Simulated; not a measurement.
# Si3Y, PBE: a self-consistent calculation at fixed positions

Program: an electronic-structure code (development build), plane waves with its own PAW datasets. The cell is a known structure type with other elements put in, then strained and with its atoms displaced. It was generated, and needn't be a real material.

## Input

Lengths are in Å, energies in eV and positions fractional. Keys for the starting density, mixing and convergence are left out.

```yaml
crystal:
  lattice:
    - [4.169733, -0.003815, -0.010067]
    - [-0.003815, 4.133054, -0.000473]
    - [-0.010067, -0.000473, 4.168412]
  atoms:
    - { symbol: Si, position: [0.927876, 0.475957, 0.507333] }
    - { symbol: Si, position: [0.54922, 0.095375, 0.513116] }
    - { symbol: Si, position: [0.554868, 0.525061, 0.957952] }
    - { symbol: "Y", position: [0.018665, 0.047794, 0.036909] }
kpoints:
  mp_grid: { grid: [4, 4, 4], shift: [0.5, 0.5, 0.0] }
magnetization:
  spin_polarized: false
scf:
  occupations: { method: fermi_dirac }
  lower_state_search: "off"
hamiltonian:
  pseudopotentials: { kind: paw }
  xc: pbe
basis:
  ecutwfc: 420
```

## Result

- Free energy: -5756.4574 eV per cell, -1439.1143 eV per atom (its zero depends on the PAW datasets)
- Energy extrapolated to zero smearing: -5756.4344 eV per cell
- Valence electrons: 23
- k-points at the start of the run: 32
- Spin: not polarised

Electrons near each atom are the smooth valence density's integral over a sphere (radii in Å: Si 1.40, Y 1.40). The spheres may overlap, only waves up to 11 Å⁻¹ are summed, and the values aren't ionic charges.

| Atom | Electrons |
|---|---|
| Si 1 | 3.55 |
| Si 2 | 3.47 |
| Si 3 | 3.35 |
| Y 4 | 9.12 |

Long-wave Fourier components of the smooth valence density, as its integral over the cell times exp(-iG·r), in electrons:

| h k l | d, Å | Re | Im |
|---|---|---|---|
| 1 0 0 | 4.170 | 5.10 | 1.42 |
| 0 0 1 | 4.168 | 4.83 | -0.87 |
| 0 1 0 | 4.133 | 4.47 | -3.31 |
| 1 0 -1 | 2.955 | 4.38 | 0.46 |
| 1 0 1 | 2.941 | 3.79 | -2.50 |
| 1 -1 0 | 2.938 | 4.03 | 0.19 |
| 0 1 -1 | 2.935 | 4.30 | 0.81 |
| 0 1 1 | 2.935 | 3.61 | -1.95 |
| 1 1 0 | 2.933 | 4.14 | -2.36 |
| 1 -1 -1 | 2.405 | 4.68 | 1.64 |
| 1 1 -1 | 2.403 | 4.63 | -1.03 |
| 1 -1 1 | 2.398 | 5.14 | 0.04 |
| 1 1 1 | 2.394 | 3.94 | -2.52 |
| 2 0 0 | 2.085 | 3.06 | -0.68 |

This state isn't known to be the ground state.
